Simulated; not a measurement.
# Ni8As4Ti2, a composed functional: a self-consistent calculation at fixed positions

Program: an electronic-structure code (development build), plane waves with its own PAW datasets. The cell is a known structure type with other elements put in, at an estimated volume. It was generated, and needn't be a real material.

## Input

Lengths are in Å, energies in eV and positions fractional. Keys for the starting density, mixing and convergence are left out.

```yaml
crystal:
  lattice:
    - [6.91532, 0.0, 0.0]
    - [0.0, 6.91532, 0.0]
    - [0.0, 0.0, 3.518211]
  atoms:
    - { symbol: Ni, position: [0.3367, 0.0867, 0.0] }
    - { symbol: Ni, position: [0.4133, 0.8367, 0.5] }
    - { symbol: Ni, position: [0.6633, 0.9133, 0.0] }
    - { symbol: Ni, position: [0.5867, 0.1633, 0.5] }
    - { symbol: Ni, position: [0.8367, 0.4133, 0.5] }
    - { symbol: Ni, position: [0.9133, 0.6633, 0.0] }
    - { symbol: Ni, position: [0.1633, 0.5867, 0.5] }
    - { symbol: Ni, position: [0.0867, 0.3367, 0.0] }
    - { symbol: As, position: [0.2126, 0.7874, 0.0] }
    - { symbol: As, position: [0.7126, 0.7126, 0.5] }
    - { symbol: As, position: [0.7874, 0.2126, 0.0] }
    - { symbol: As, position: [0.2874, 0.2874, 0.5] }
    - { symbol: Ti, position: [0.0, 0.0, 0.5] }
    - { symbol: Ti, position: [0.5, 0.5, 0.0] }
kpoints:
  mp_grid: { grid: [3, 3, 5], shift: [0.0, 0.0, 0.0] }
magnetization:
  spin_polarized: false
scf:
  occupations: { method: tetrahedron }
  lower_state_search: "off"
hamiltonian:
  pseudopotentials: { kind: paw }
  xc:
    exchange: { pbe: { weight: 1.0, kappa: 1.287, mu: 0.2725 } }
    correlation: pbe
basis:
  ecutwfc: 420
```

## Result

- Free energy: -71521.7218 eV per cell, -5108.6944 eV per atom (its zero depends on the PAW datasets)
- Valence electrons: 228
- k-points at the start of the run: 9
- Spin: not polarised

Electrons near each atom are the smooth valence density's integral over a sphere (radii in Å: Ni 1.38, As 1.40, Ti 1.40). The spheres may overlap, only waves up to 11 Å⁻¹ are summed, and the values aren't ionic charges.

| Atom | Electrons |
|---|---|
| Ni 1 | 18.35 |
| Ni 2 | 18.35 |
| Ni 3 | 18.35 |
| Ni 4 | 18.35 |
| Ni 5 | 18.35 |
| Ni 6 | 18.35 |
| Ni 7 | 18.35 |
| Ni 8 | 18.35 |
| As 9 | 14.96 |
| As 10 | 14.96 |
| As 11 | 14.96 |
| As 12 | 14.96 |
| Ti 13 | 10.83 |
| Ti 14 | 10.83 |

Long-wave Fourier components of the smooth valence density, as its integral over the cell times exp(-iG·r), in electrons:

| h k l | d, Å | Re | Im |
|---|---|---|---|
| 1 1 0 | 4.890 | -34.9 | 0.00 |
| 1 -1 0 | 4.890 | -34.9 | 0.00 |
| 0 2 0 | 3.458 | -22.8 | 0.00 |
| 2 0 0 | 3.458 | -22.8 | 0.00 |
| 0 1 1 | 3.136 | 13.4 | 0.00 |
| 0 1 -1 | 3.136 | 13.4 | 0.00 |
| 1 0 1 | 3.136 | 13.4 | 0.00 |
| 1 0 -1 | 3.136 | 13.4 | 0.00 |
| 1 2 0 | 3.093 | 1.43 | 0.00 |
| 1 -2 0 | 3.093 | -1.43 | 0.00 |
| 2 1 0 | 3.093 | 1.43 | 0.00 |
| 2 -1 0 | 3.093 | -1.43 | 0.00 |
| 1 1 1 | 2.856 | -10.4 | 0.00 |
| 1 1 -1 | 2.856 | -10.4 | 0.00 |

This state isn't known to be the ground state.
